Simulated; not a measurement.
# YB2Ru3, LDA with spin-orbit coupling: a self-consistent calculation at fixed positions

Program: an electronic-structure code (development build), plane waves with its own PAW datasets. The cell is strained, with displaced atoms. It was generated, and needn't be a real material.

## Input

Lengths are in Å, energies in eV and positions fractional. Keys for the starting density, mixing and convergence are left out.

```yaml
crystal:
  lattice:
    - [5.46631, -0.013791, 0.005038]
    - [-2.745098, 4.587162, -0.074791]
    - [0.002783, -0.046104, 3.045663]
  atoms:
    - { symbol: "Y", position: [0.99432, 0.996778, 0.996331] }
    - { symbol: B, position: [0.331145, 0.658382, 0.989267] }
    - { symbol: B, position: [0.673077, 0.340172, 0.007597] }
    - { symbol: Ru, position: [0.499844, 0.996581, 0.497614], spin: 2, spin_axis: [1.0, -0.00252, 0.00092] }
    - { symbol: Ru, position: [0.489224, 0.495497, 0.502341], spin: 2, spin_axis: [1.0, -0.00252, 0.00092] }
    - { symbol: Ru, position: [0.997927, 0.501753, 0.51347], spin: 2, spin_axis: [1.0, -0.00252, 0.00092] }
kpoints:
  mp_grid: { grid: [4, 4, 6], shift: [0.0, 0.5, 0.5] }
magnetization:
  noncollinear: true
  spin_orbit: true
scf:
  occupations: { method: cold, width: 0.0138 }
hamiltonian:
  pseudopotentials: { kind: paw_fr }
  xc: lda
basis:
  ecutwfc: 420
```

## Result

- Free energy: -21327.8656 eV per cell, -3554.6443 eV per atom (its zero depends on the PAW datasets)
- Energy extrapolated to zero smearing: -21327.8656 eV per cell
- Valence electrons: 65
- k-points at the start of the run: 96
- Spin: spinor wavefunctions, with every site's spin moment under 0.01 μB

Electrons near each atom are the smooth valence density's integral over a sphere (radii in Å: Y 1.40, B 1.15, Ru 1.40). The spheres may overlap, only waves up to 11 Å⁻¹ are summed, and the values aren't ionic charges.

| Atom | Electrons |
|---|---|
| Y 1 | 9.04 |
| B 2 | 3.27 |
| B 3 | 3.20 |
| Ru 4 | 15.61 |
| Ru 5 | 15.63 |
| Ru 6 | 15.64 |

Long-wave Fourier components of the smooth valence density, as the integral over the cell of the density times exp(-iG·r), in electrons:

| h k l | d, Å | Re | Im |
|---|---|---|---|
| 1 -1 0 | 4.704 | -7.15 | 0.63 |
| 1 0 0 | 4.683 | -7.09 | -0.41 |
| 0 1 0 | 4.579 | -7.34 | 0.20 |
| 0 0 1 | 3.045 | -21.1 | 0.99 |
| 2 -1 0 | 2.733 | -1.89 | -1.30 |
| 1 -2 0 | 2.671 | -1.97 | 0.48 |
| 1 1 0 | 2.659 | -2.02 | 0.82 |
| 1 -1 1 | 2.576 | 11.4 | -0.58 |
| 0 1 -1 | 2.572 | 11.5 | 0.92 |
| 1 0 -1 | 2.569 | 11.4 | -0.17 |
| 1 0 1 | 2.536 | 11.5 | 1.39 |
| 1 -1 -1 | 2.536 | 11.4 | 0.15 |
| 0 1 1 | 2.500 | 10.9 | -0.79 |
| 2 -2 0 | 2.352 | 24.8 | 0.79 |

This state isn't known to be the ground state.
